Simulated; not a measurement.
# Ba4Cl8, PBEsol: a self-consistent calculation at fixed positions

Program: an electronic-structure code (development build), plane waves with its own PAW datasets. The cell is a known structure type with other elements put in, then strained and with its atoms displaced. It was generated, and needn't be a real material.

## Input

Lengths are in Å, energies in eV and positions fractional. Keys for the starting density, mixing and convergence are left out.

```yaml
crystal:
  lattice:
    - [8.003701, 0.008816, -0.073917]
    - [0.005284, 4.674148, -0.025739]
    - [-0.088662, -0.051513, 9.7824]
  atoms:
    - { symbol: Ba, position: [0.243315, 0.244803, 0.117931] }
    - { symbol: Ba, position: [0.247331, 0.771514, 0.631168] }
    - { symbol: Ba, position: [0.764729, 0.227696, 0.388289] }
    - { symbol: Ba, position: [0.743661, 0.747184, 0.874659] }
    - { symbol: Cl, position: [0.151152, 0.229721, 0.436563] }
    - { symbol: Cl, position: [0.362113, 0.751842, 0.925781] }
    - { symbol: Cl, position: [0.630717, 0.250449, 0.072463] }
    - { symbol: Cl, position: [0.847116, 0.751877, 0.568945] }
    - { symbol: Cl, position: [0.03906, 0.281316, 0.822037] }
    - { symbol: Cl, position: [0.481111, 0.777407, 0.334798] }
    - { symbol: Cl, position: [0.526028, 0.257903, 0.66809] }
    - { symbol: Cl, position: [0.978569, 0.740788, 0.16999] }
kpoints:
  mp_grid: { grid: [3, 4, 2], shift: [0.5, 0.0, 0.0] }
magnetization:
  spin_polarized: false
scf:
  occupations: { method: fermi_dirac }
  lower_state_search: "off"
hamiltonian:
  pseudopotentials: { kind: paw }
  xc: pbesol
basis:
  ecutwfc: 420
```

## Result

- Free energy: -31967.4455 eV per cell, -2663.9538 eV per atom (its zero depends on the PAW datasets)
- Energy extrapolated to zero smearing: -31967.4455 eV per cell
- Valence electrons: 96
- k-points at the start of the run: 14
- Spin: not polarised

Electrons near each atom are the smooth valence density's integral over a sphere (radii in Å: Ba 1.40, Cl 1.28). The spheres may overlap, only waves up to 11 Å⁻¹ are summed, and the values aren't ionic charges.

| Atom | Electrons |
|---|---|
| Ba 1 | 7.30 |
| Ba 2 | 7.31 |
| Ba 3 | 7.32 |
| Ba 4 | 7.29 |
| Cl 5 | 6.23 |
| Cl 6 | 6.23 |
| Cl 7 | 6.21 |
| Cl 8 | 6.24 |
| Cl 9 | 6.18 |
| Cl 10 | 6.17 |
| Cl 11 | 6.18 |
| Cl 12 | 6.18 |

Long-wave Fourier components of the smooth valence density, as the integral over the cell of the density times exp(-iG·r), in electrons:

| h k l | d, Å | Re | Im |
|---|---|---|---|
| 0 0 1 | 9.781 | -0.81 | 1.52 |
| 1 0 0 | 8.003 | -0.39 | -0.62 |
| 1 0 -1 | 6.250 | -3.35 | -0.71 |
| 1 0 1 | 6.139 | -2.16 | -1.88 |
| 0 0 2 | 4.890 | 3.39 | -0.43 |
| 0 1 0 | 4.674 | 1.84 | 0.07 |
| 0 1 -1 | 4.235 | 3.43 | 2.45 |
| 1 0 -2 | 4.207 | 5.98 | 1.44 |
| 0 1 1 | 4.200 | -8.43 | -1.45 |
| 1 0 2 | 4.139 | -7.24 | 0.29 |
| 1 1 0 | 4.040 | -2.56 | -1.16 |
| 1 -1 0 | 4.032 | -0.19 | -0.24 |
| 2 0 0 | 4.001 | -6.57 | -1.61 |
| 1 1 -1 | 3.758 | -3.54 | 0.69 |

This state isn't known to be the ground state.
